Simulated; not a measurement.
# Mn4Ru2O8, r2SCAN +U: a self-consistent calculation at fixed positions

Program: an electronic-structure code (development build), plane waves with its own PAW datasets. The cell is a crystal's, with a point defect. It was generated, and needn't be a real material.

## Input

Lengths are in Å, energies in eV and positions fractional. Keys for the starting density, mixing and convergence are left out.

```yaml
crystal:
  lattice:
    - [0.070519, 5.644999, -0.055419]
    - [5.843465, 0.070519, 0.014304]
    - [2.945448, 2.902486, -4.719112]
  atoms:
    - { symbol: Mn, position: [0.011064, 0.997614, 0.996019] }
    - { symbol: Ru, position: [0.749643, 0.251364, 0.49221] }
    - { symbol: Mn, position: [0.880452, 0.631648, 0.746004] }
    - { symbol: Mn, position: [0.382143, 0.62707, 0.240869] }
    - { symbol: Mn, position: [0.376556, 0.61812, 0.748873] }
    - { symbol: Ru, position: [0.374827, 0.135945, 0.250198] }
    - { symbol: O, position: [0.611782, 0.383583, 0.225037] }
    - { symbol: O, position: [0.141274, 0.412636, 0.729883] }
    - { symbol: O, position: [0.152851, 0.382745, 0.228055] }
    - { symbol: O, position: [0.135932, 0.869855, 0.72296] }
    - { symbol: O, position: [0.132072, 0.868587, 0.279009] }
    - { symbol: O, position: [0.618176, 0.387216, 0.775015] }
    - { symbol: O, position: [0.593257, 0.865016, 0.279304] }
    - { symbol: O, position: [0.608691, 0.839521, 0.77769] }
kpoints:
  mp_grid: { grid: [4, 4, 4], shift: [0.0, 0.0, 0.5] }
magnetization:
  spin_polarized: false
scf:
  occupations: { method: fermi_dirac }
  lower_state_search: "off"
hamiltonian:
  pseudopotentials: { kind: paw }
  xc: r2scan
  hubbard:
    projectors: all-electron-ortho-atomic
    sites:
      - { species: Mn, l: d, u: 7.37, j: 0.75 }
      - { species: Ru, l: d, u: 2.3, j: 0.92 }
total_charge: -2
basis:
  ecutwfc: 500
```

## Result

- Free energy: -31892.3588 eV per cell, -2278.0256 eV per atom (its zero depends on the PAW datasets)
- Energy extrapolated to zero smearing: -31892.2205 eV per cell
- Valence electrons: 142
- k-points at the start of the run: 32
- Spin: not polarised

Electrons near each atom are the smooth valence density's integral over a sphere (radii in Å: Mn 1.40, Ru 1.40, O 0.95). The spheres may overlap, only waves up to 11 Å⁻¹ are summed, and the values aren't ionic charges.

| Atom | Electrons |
|---|---|
| Mn 1 | 14.59 |
| Ru 2 | 15.33 |
| Mn 3 | 15.27 |
| Mn 4 | 15.20 |
| Mn 5 | 15.29 |
| Ru 6 | 16.01 |
| O 7 | 5.87 |
| O 8 | 5.82 |
| O 9 | 5.87 |
| O 10 | 5.81 |
| O 11 | 5.81 |
| O 12 | 5.80 |
| O 13 | 5.81 |
| O 14 | 5.79 |

Eigenvalues of the Hubbard occupation matrices (for one spin):

- Mn 1 3d: 0.07 0.08 0.61 0.99 0.99
- Ru 2 4d: 0.42 0.44 0.58 0.97 0.98
- Mn 3 3d: 0.10 0.22 0.42 0.99 0.99
- Mn 4 3d: 0.09 0.14 0.70 0.97 0.98
- Mn 5 3d: 0.10 0.22 0.43 0.99 0.99
- Ru 6 4d: 0.34 0.38 0.81 0.90 0.92

Long-wave Fourier components of the smooth valence density, as its integral over the cell times exp(-iG·r), in electrons:

| h k l | d, Å | Re | Im |
|---|---|---|---|
| 0 1 0 | 4.973 | -8.73 | 7.74 |
| 0 1 1 | 4.950 | -10.7 | -7.98 |
| 1 0 1 | 4.880 | -8.03 | 8.01 |
| 1 0 0 | 4.797 | -8.75 | -9.15 |
| 0 0 1 | 4.698 | -0.06 | -0.43 |
| 1 1 1 | 4.110 | -0.16 | -0.89 |
| 1 -1 0 | 4.010 | 2.28 | -0.75 |
| 1 1 2 | 3.109 | 20.6 | -1.64 |
| 1 1 0 | 3.077 | 21.9 | 0.25 |
| 1 -1 1 | 3.076 | 21.7 | 0.42 |
| 1 -1 -1 | 3.024 | 19.8 | 0.04 |
| 0 2 1 | 2.921 | 20.8 | 2.54 |
| 2 0 1 | 2.821 | 18.7 | -0.98 |
| 0 1 -1 | 2.766 | 22.7 | 21.0 |

This state isn't known to be the ground state.
